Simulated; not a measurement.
# As4V4P, a composed functional: a self-consistent calculation at fixed positions

Program: an electronic-structure code (development build), plane waves with its own PAW datasets. The cell is a crystal's, with a point defect. It was generated, and needn't be a real material.

## Input

Lengths are in Å, energies in eV and positions fractional. Keys for the starting density, mixing and convergence are left out.

```yaml
crystal:
  lattice:
    - [-2.656148, 2.793198, 5.350255]
    - [2.746899, -2.798791, 5.398427]
    - [2.754626, 2.849097, 0.021289]
  atoms:
    - { symbol: As, position: [0.017307, 0.987135, 0.990809] }
    - { symbol: As, position: [0.013839, 0.50491, 0.526561] }
    - { symbol: As, position: [0.475621, 0.013937, 0.50854] }
    - { symbol: As, position: [0.500998, 0.504978, 0.9913] }
    - { symbol: V, position: [0.254124, 0.253002, 0.013342] }
    - { symbol: V, position: [0.259822, 0.733168, 0.475417] }
    - { symbol: V, position: [0.735137, 0.230171, 0.516958] }
    - { symbol: V, position: [0.766532, 0.746911, 0.995613] }
    - { symbol: P, position: [0.407678, 0.394686, 0.404497] }
kpoints:
  mp_grid: { grid: [3, 3, 5], shift: [0.5, 0.5, 0.0] }
magnetization:
  spin_polarized: false
scf:
  occupations: { method: fermi_dirac }
  lower_state_search: "off"
hamiltonian:
  pseudopotentials: { kind: paw }
  xc: { exchange: r2scan, correlation: pbe }
total_charge: 1
basis:
  ecutwfc: 500
```

## Result

- Free energy: -31890.1330 eV per cell, -3543.3481 eV per atom (its zero depends on the PAW datasets)
- Energy extrapolated to zero smearing: -31889.9097 eV per cell
- Valence electrons: 116
- k-points at the start of the run: 23
- Spin: not polarised

Electrons near each atom are the smooth valence density's integral over a sphere (radii in Å: As 1.40, V 1.40, P 1.39). The spheres may overlap, only waves up to 11 Å⁻¹ are summed, and the values aren't ionic charges.

| Atom | Electrons |
|---|---|
| As 1 | 14.04 |
| As 2 | 14.15 |
| As 3 | 14.16 |
| As 4 | 14.64 |
| V 5 | 12.07 |
| V 6 | 12.12 |
| V 7 | 11.99 |
| V 8 | 11.59 |
| P 9 | 6.05 |

Long-wave Fourier components of the smooth valence density, as its integral over the cell times exp(-iG·r), in electrons:

| h k l | d, Å | Re | Im |
|---|---|---|---|
| 0 1 0 | 6.336 | -3.39 | -1.68 |
| 1 0 0 | 6.259 | -4.12 | -6.91 |
| 1 1 0 | 5.374 | 1.09 | 7.61 |
| 0 0 1 | 3.961 | -2.09 | 1.24 |
| 1 -1 0 | 3.885 | 2.94 | -3.65 |
| 1 0 1 | 3.400 | -0.09 | 4.86 |
| 0 1 -1 | 3.391 | 0.47 | 2.84 |
| 0 1 1 | 3.327 | 1.25 | 3.04 |
| 1 0 -1 | 3.296 | 7.33 | -0.04 |
| 1 2 0 | 3.269 | 2.18 | -1.60 |
| 2 1 0 | 3.238 | -3.56 | 1.14 |
| 1 1 1 | 3.205 | 7.89 | -5.49 |
| 1 1 -1 | 3.171 | 6.05 | -2.55 |
| 0 2 0 | 3.168 | 8.06 | -3.49 |

This state isn't known to be the ground state.
